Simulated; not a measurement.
# O6B2Rb6P2, r2SCAN: a self-consistent calculation at fixed positions

Program: an electronic-structure code (development build), plane waves with its own PAW datasets. The cell is a known structure type with other elements put in, at an estimated volume. It was generated, and needn't be a real material.

## Input

Lengths are in Å, energies in eV and positions fractional. Keys for the starting density, mixing and convergence are left out.

```yaml
crystal:
  lattice:
    - [2.839679, 4.918466, 0.0]
    - [-2.839679, 4.918466, 0.0]
    - [0.0, 0.0, 13.941368]
  atoms:
    - { symbol: O, position: [0.5198, 0.5198, 0.25] }
    - { symbol: O, position: [0.4802, 0.0396, 0.75] }
    - { symbol: O, position: [0.9604, 0.5198, 0.25] }
    - { symbol: O, position: [0.4802, 0.4802, 0.75] }
    - { symbol: O, position: [0.5198, 0.9604, 0.25] }
    - { symbol: O, position: [0.0396, 0.4802, 0.75] }
    - { symbol: B, position: [0.3333, 0.3334, 0.75] }
    - { symbol: B, position: [0.6666, 0.6667, 0.25] }
    - { symbol: Rb, position: [0.3333, 0.3334, 0.09766] }
    - { symbol: Rb, position: [0.6666, 0.6667, 0.59766] }
    - { symbol: Rb, position: [0.3333, 0.3334, 0.40234] }
    - { symbol: Rb, position: [0.6667, 0.6667, 0.90234] }
    - { symbol: Rb, position: [0.0, 0.0, 0.25] }
    - { symbol: Rb, position: [0.0, 0.0, 0.75] }
    - { symbol: P, position: [0.0, 0.0, 0.0] }
    - { symbol: P, position: [0.0, 0.0, 0.5] }
kpoints:
  mp_grid: { grid: [4, 4, 2], shift: [0.0, 0.0, 0.5] }
magnetization:
  spin_polarized: false
scf:
  occupations: { method: fermi_dirac, width: 0.0449 }
  lower_state_search: "off"
hamiltonian:
  pseudopotentials: { kind: paw }
  xc: r2scan
basis:
  ecutwfc: 500
```

## Result

- Free energy: -24913.3801 eV per cell, -1557.0863 eV per atom (its zero depends on the PAW datasets)
- Energy extrapolated to zero smearing: -24913.2505 eV per cell
- Valence electrons: 106
- k-points at the start of the run: 16
- Spin: not polarised

Electrons near each atom are the smooth valence density's integral over a sphere (radii in Å: O 0.95, B 1.15, Rb 1.40, P 1.39). The spheres may overlap, only waves up to 11 Å⁻¹ are summed, and the values aren't ionic charges.

| Atom | Electrons |
|---|---|
| O 1 | 5.71 |
| O 2 | 5.71 |
| O 3 | 5.71 |
| O 4 | 5.71 |
| O 5 | 5.71 |
| O 6 | 5.71 |
| B 7 | 4.55 |
| B 8 | 4.55 |
| Rb 9 | 7.48 |
| Rb 10 | 7.48 |
| Rb 11 | 7.48 |
| Rb 12 | 7.48 |
| Rb 13 | 7.51 |
| Rb 14 | 7.51 |
| P 15 | 3.97 |
| P 16 | 3.97 |

Long-wave Fourier components of the smooth valence density, as its integral over the cell times exp(-iG·r), in electrons:

| h k l | d, Å | Re | Im |
|---|---|---|---|
| 0 0 2 | 6.971 | -36.7 | 0.00 |
| 0 1 0 | 4.918 | -6.35 | 0.00 |
| 1 0 0 | 4.918 | -6.35 | 0.00 |
| 1 1 0 | 4.918 | -6.35 | 0.00 |
| 0 1 1 | 4.638 | -3.78 | 0.00 |
| 0 1 -1 | 4.638 | 3.78 | 0.00 |
| 1 0 1 | 4.638 | -3.78 | 0.00 |
| 1 0 -1 | 4.638 | 3.78 | 0.00 |
| 1 1 1 | 4.638 | 3.78 | 0.00 |
| 1 1 -1 | 4.638 | -3.78 | 0.00 |
| 0 1 2 | 4.019 | 2.95 | 0.00 |
| 0 1 -2 | 4.019 | 2.95 | 0.00 |
| 1 0 2 | 4.019 | 2.95 | 0.00 |
| 1 0 -2 | 4.019 | 2.95 | 0.00 |

This state isn't known to be the ground state.
